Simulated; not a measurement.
# Ga2Ni2, LDA: a self-consistent calculation at fixed positions

Program: an electronic-structure code (development build), plane waves with its own PAW datasets. The cell is a known structure type with other elements put in, at an estimated volume. It was generated, and needn't be a real material.

## Input

Lengths are in Å, energies in eV and positions fractional. Keys for the starting density, mixing and convergence are left out.

```yaml
crystal:
  lattice:
    - [2.935174, 0.0, 0.0]
    - [0.0, 2.935174, 0.0]
    - [0.0, 0.0, 5.870348]
  atoms:
    - { symbol: Ga, position: [0.0, 0.0, 0.0] }
    - { symbol: Ni, position: [0.5, 0.5, 0.25], spin: 1.68, spin_axis: [-0.3499, 0.91573, -0.1975] }
    - { symbol: Ga, position: [0.0, 0.0, 0.5] }
    - { symbol: Ni, position: [0.5, 0.5, 0.75], spin: 1.68, spin_axis: [0.13686, 0.25854, 0.95626] }
kpoints:
  mp_grid: { grid: [6, 6, 3], shift: [0.5, 0.5, 0.5] }
magnetization:
  noncollinear: true
  spin_orbit: false
scf:
  occupations: { method: gaussian, width: 0.1022 }
hamiltonian:
  pseudopotentials: { kind: paw }
  xc: lda
basis:
  ecutwfc: 420
```

## Result

The moments were held by a constraint that the input above leaves out: spin_locking {"lock_directions": true}.

- Free energy: -18962.2217 eV per cell, -4740.5554 eV per atom (its zero depends on the PAW datasets)
- Energy extrapolated to zero smearing: -18962.2161 eV per cell
- Valence electrons: 62
- k-points at the start of the run: 12
- Spin: spinor wavefunctions, with every site's spin moment under 0.01 μB

Electrons near each atom are the smooth valence density's integral over a sphere (radii in Å: Ga 1.40, Ni 1.38). The spheres may overlap, only waves up to 11 Å⁻¹ are summed, and the values aren't ionic charges.

| Atom | Electrons |
|---|---|
| Ga 1 | 12.48 |
| Ni 2 | 18.01 |
| Ga 3 | 12.48 |
| Ni 4 | 18.01 |

Long-wave Fourier components of the smooth valence density, as its integral over the cell times exp(-iG·r), in electrons:

| h k l | d, Å | Re | Im |
|---|---|---|---|
| 0 0 2 | 2.935 | -9.07 | 0.00 |
| 0 1 0 | 2.935 | -9.07 | 0.00 |
| 1 0 0 | 2.935 | -9.07 | 0.00 |
| 0 1 2 | 2.075 | 35.8 | 0.00 |
| 0 1 -2 | 2.075 | 35.8 | 0.00 |
| 1 0 2 | 2.075 | 35.8 | 0.00 |
| 1 0 -2 | 2.075 | 35.8 | 0.00 |
| 1 1 0 | 2.075 | 35.8 | 0.00 |
| 1 -1 0 | 2.075 | 35.8 | 0.00 |
| 1 1 2 | 1.695 | -5.91 | 0.00 |
| 1 1 -2 | 1.695 | -5.91 | 0.00 |
| 1 -1 2 | 1.695 | -5.91 | 0.00 |
| 1 -1 -2 | 1.695 | -5.91 | 0.00 |
| 0 0 4 | 1.468 | 25.8 | 0.00 |
